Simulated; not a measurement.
# LiGa2Pd, revPBE: a self-consistent calculation at fixed positions

Program: an electronic-structure code (development build), plane waves with its own PAW datasets. The cell is strained, with displaced atoms. It was generated, and needn't be a real material.

## Input

Lengths are in Å, energies in eV and positions fractional. Keys for the starting density, mixing and convergence are left out.

```yaml
crystal:
  lattice:
    - [0.016116, 3.038108, 3.040098]
    - [3.059122, -0.001179, 3.057393]
    - [3.054703, 3.050983, 0.00324]
  atoms:
    - { symbol: Li, position: [0.979622, 0.974197, 0.023068] }
    - { symbol: Ga, position: [0.267202, 0.278501, 0.282643] }
    - { symbol: Ga, position: [0.723638, 0.732812, 0.785227] }
    - { symbol: Pd, position: [0.437314, 0.53023, 0.547029] }
kpoints:
  mp_grid: { grid: [5, 5, 5], shift: [0.5, 0.5, 0.0] }
magnetization:
  spin_polarized: false
scf:
  occupations: { method: fermi_dirac }
  lower_state_search: "off"
hamiltonian:
  pseudopotentials: { kind: paw }
  xc: revpbe
basis:
  ecutwfc: 420
```

## Result

- Free energy: -14759.2121 eV per cell, -3689.8030 eV per atom (its zero depends on the PAW datasets)
- Energy extrapolated to zero smearing: -14759.1935 eV per cell
- Valence electrons: 47
- k-points at the start of the run: 63
- Spin: not polarised

Electrons near each atom are the smooth valence density's integral over a sphere (radii in Å: Li 1.40, Ga 1.40, Pd 1.40). The spheres may overlap, only waves up to 11 Å⁻¹ are summed, and the values aren't ionic charges.

| Atom | Electrons |
|---|---|
| Li 1 | 3.12 |
| Ga 2 | 12.14 |
| Ga 3 | 12.12 |
| Pd 4 | 17.55 |

Long-wave Fourier components of the smooth valence density, as its integral over the cell times exp(-iG·r), in electrons:

| h k l | d, Å | Re | Im |
|---|---|---|---|
| 0 1 0 | 3.527 | -13.6 | 2.92 |
| 1 1 1 | 3.525 | -5.81 | 0.34 |
| 0 0 1 | 3.520 | -10.3 | 3.48 |
| 1 0 0 | 3.501 | -12.7 | -4.83 |
| 0 1 1 | 3.049 | -5.26 | -1.00 |
| 1 1 0 | 3.047 | -4.23 | 3.07 |
| 1 0 1 | 3.045 | -4.21 | 4.47 |
| 1 2 1 | 2.163 | 22.3 | -5.19 |
| 0 1 -1 | 2.159 | 23.9 | 3.89 |
| 1 1 2 | 2.159 | 21.9 | -9.00 |
| 1 -1 0 | 2.150 | 22.9 | 5.37 |
| 2 1 1 | 2.149 | 22.3 | 0.28 |
| 1 0 -1 | 2.148 | 21.8 | 9.03 |
| 1 2 2 | 1.843 | -8.57 | 6.09 |

This state isn't known to be the ground state.
